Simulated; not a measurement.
# Ni6C2Ir2F6, r2SCAN: a self-consistent calculation at fixed positions

Program: an electronic-structure code (development build), plane waves with its own PAW datasets. The cell is a stack of two films. It was generated, and needn't be a real material.

## Input

Lengths are in Å, energies in eV and positions fractional. Keys for the starting density, mixing and convergence are left out.

```yaml
crystal:
  lattice:
    - [4.909853, -8.0e-06, -0.000219]
    - [-2.224354, 4.101433, -5.3e-05]
    - [-0.000406, -0.000338, 9.09629]
  atoms:
    - { symbol: Ni, position: [0.12395, 0.485776, 0.159105] }
    - { symbol: Ni, position: [0.30659, 0.005259, 0.322913] }
    - { symbol: Ni, position: [0.084345, 0.936678, 0.026881] }
    - { symbol: Ni, position: [0.82278, 0.13875, 0.360026] }
    - { symbol: Ni, position: [0.711575, 0.604218, 0.245751] }
    - { symbol: Ni, position: [0.594433, 0.018513, 0.094861] }
    - { symbol: C, position: [0.493655, 0.812084, 0.242741] }
    - { symbol: C, position: [0.788601, 0.440252, 0.068435] }
    - { symbol: Ir, position: [0.634559, 0.061233, 0.739464] }
    - { symbol: Ir, position: [0.966784, 0.700125, 0.493298] }
    - { symbol: F, position: [0.028562, 0.050005, 0.612724] }
    - { symbol: F, position: [0.627263, 0.39256, 0.625011] }
    - { symbol: F, position: [0.283369, 0.721306, 0.607956] }
    - { symbol: F, position: [0.30236, 0.060144, 0.877226] }
    - { symbol: F, position: [0.673696, 0.712253, 0.896734] }
    - { symbol: F, position: [0.011473, 0.421809, 0.864859] }
kpoints:
  mp_grid: { grid: [4, 5, 2], shift: [0.5, 0.5, 0.5] }
magnetization:
  spin_polarized: false
scf:
  occupations: { method: cold, width: 0.0123 }
  lower_state_search: "off"
hamiltonian:
  pseudopotentials: { kind: paw }
  xc: r2scan
basis:
  ecutwfc: 500
```

## Result

- Free energy: -64314.6538 eV per cell, -4019.6659 eV per atom (its zero depends on the PAW datasets)
- Energy extrapolated to zero smearing: -64314.6537 eV per cell
- Valence electrons: 192
- k-points at the start of the run: 20
- Spin: not polarised

Electrons near each atom are the smooth valence density's integral over a sphere (radii in Å: Ni 1.38, C 1.06, Ir 1.40, F 0.96). The spheres may overlap, only waves up to 11 Å⁻¹ are summed, and the values aren't ionic charges.

| Atom | Electrons |
|---|---|
| Ni 1 | 18.39 |
| Ni 2 | 18.35 |
| Ni 3 | 18.37 |
| Ni 4 | 17.83 |
| Ni 5 | 18.46 |
| Ni 6 | 18.89 |
| C 7 | 4.73 |
| C 8 | 3.95 |
| Ir 9 | 15.82 |
| Ir 10 | 16.62 |
| F 11 | 6.78 |
| F 12 | 6.83 |
| F 13 | 6.83 |
| F 14 | 6.85 |
| F 15 | 6.67 |
| F 16 | 6.65 |

Long-wave Fourier components of the smooth valence density, as its integral over the cell times exp(-iG·r), in electrons:

| h k l | d, Å | Re | Im |
|---|---|---|---|
| 0 0 1 | 9.096 | 8.75 | -36.2 |
| 0 0 2 | 4.548 | -11.9 | -10.0 |
| 1 0 0 | 4.316 | 12.9 | 15.8 |
| 1 -1 0 | 4.108 | -26.6 | -14.4 |
| 0 1 0 | 4.101 | 31.6 | 9.92 |
| 1 0 -1 | 3.900 | -6.31 | -1.21 |
| 1 0 1 | 3.899 | -3.09 | -11.9 |
| 1 -1 -1 | 3.744 | 1.30 | 4.04 |
| 1 -1 1 | 3.744 | -0.95 | 11.1 |
| 0 1 -1 | 3.739 | -1.71 | -2.37 |
| 0 1 1 | 3.739 | 10.6 | 2.71 |
| 1 0 -2 | 3.131 | 30.6 | -14.1 |
| 1 0 2 | 3.131 | 22.5 | -8.93 |
| 1 -1 -2 | 3.049 | 1.56 | -24.8 |

This state isn't known to be the ground state.
